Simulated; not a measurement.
# Au2Se4Cs2, a composed functional: a self-consistent calculation at fixed positions

Program: an electronic-structure code (development build), plane waves with its own PAW datasets. The cell is a known structure type with other elements put in, at an estimated volume, with no exact symmetry. It was generated, and needn't be a real material.

## Input

Lengths are in Å, energies in eV and positions fractional. Keys for the starting density, mixing and convergence are left out.

```yaml
crystal:
  lattice:
    - [8.05805805, -0.00525217, -0.00677046]
    - [-0.00525217, 8.05677219, 0.00498881]
    - [-0.00322313, 0.0023752, 3.835404]
  atoms:
    - { symbol: Au, position: [0.510241, 0.99945, 0.001563] }
    - { symbol: Au, position: [0.965474, 0.484624, 0.026152] }
    - { symbol: Se, position: [0.351427, 0.214759, 0.503108] }
    - { symbol: Se, position: [0.857971, 0.375943, 0.533263] }
    - { symbol: Se, position: [0.679642, 0.850545, 0.446847] }
    - { symbol: Se, position: [0.230906, 0.657114, 0.433336] }
    - { symbol: Cs, position: [0.040226, 0.029027, 0.063527] }
    - { symbol: Cs, position: [0.494132, 0.529605, 0.921414] }
kpoints:
  mp_grid: { grid: [3, 3, 5], shift: [0.5, 0.5, 0.5] }
magnetization:
  spin_polarized: false
scf:
  occupations: { method: gaussian, width: 0.1062 }
  lower_state_search: "off"
hamiltonian:
  pseudopotentials: { kind: paw }
  xc: { exchange: pbe, correlation: pbe }
basis:
  ecutwfc: 420
```

## Result

- Free energy: -59517.3538 eV per cell, -7439.6692 eV per atom (its zero depends on the PAW datasets)
- Energy extrapolated to zero smearing: -59517.3332 eV per cell
- Valence electrons: 120
- k-points at the start of the run: 23
- Spin: not polarised

Electrons near each atom are the smooth valence density's integral over a sphere (radii in Å: Au 1.40, Se 1.40, Cs 1.40). The spheres may overlap, only waves up to 11 Å⁻¹ are summed, and the values aren't ionic charges.

| Atom | Electrons |
|---|---|
| Au 1 | 17.64 |
| Au 2 | 17.98 |
| Se 3 | 14.79 |
| Se 4 | 15.34 |
| Se 5 | 14.88 |
| Se 6 | 14.80 |
| Cs 7 | 6.71 |
| Cs 8 | 6.77 |

Long-wave Fourier components of the smooth valence density, as its integral over the cell times exp(-iG·r), in electrons:

| h k l | d, Å | Re | Im |
|---|---|---|---|
| 1 0 0 | 8.058 | -4.86 | 0.97 |
| 0 1 0 | 8.057 | -6.74 | -2.15 |
| 1 -1 0 | 5.701 | -30.8 | 6.58 |
| 1 1 0 | 5.694 | -34.4 | -4.18 |
| 2 0 0 | 4.029 | 9.12 | 13.9 |
| 0 2 0 | 4.028 | 16.9 | 7.04 |
| 0 0 1 | 3.835 | -12.3 | -8.38 |
| 2 -1 0 | 3.605 | -25.9 | -7.52 |
| 1 -2 0 | 3.605 | 42.8 | 6.06 |
| 2 1 0 | 3.602 | 33.2 | -31.1 |
| 1 2 0 | 3.601 | -29.0 | 19.9 |
| 1 0 -1 | 3.465 | 5.70 | 6.45 |
| 0 1 1 | 3.465 | 13.7 | -2.14 |
| 0 1 -1 | 3.461 | -2.91 | 3.09 |

This state isn't known to be the ground state.
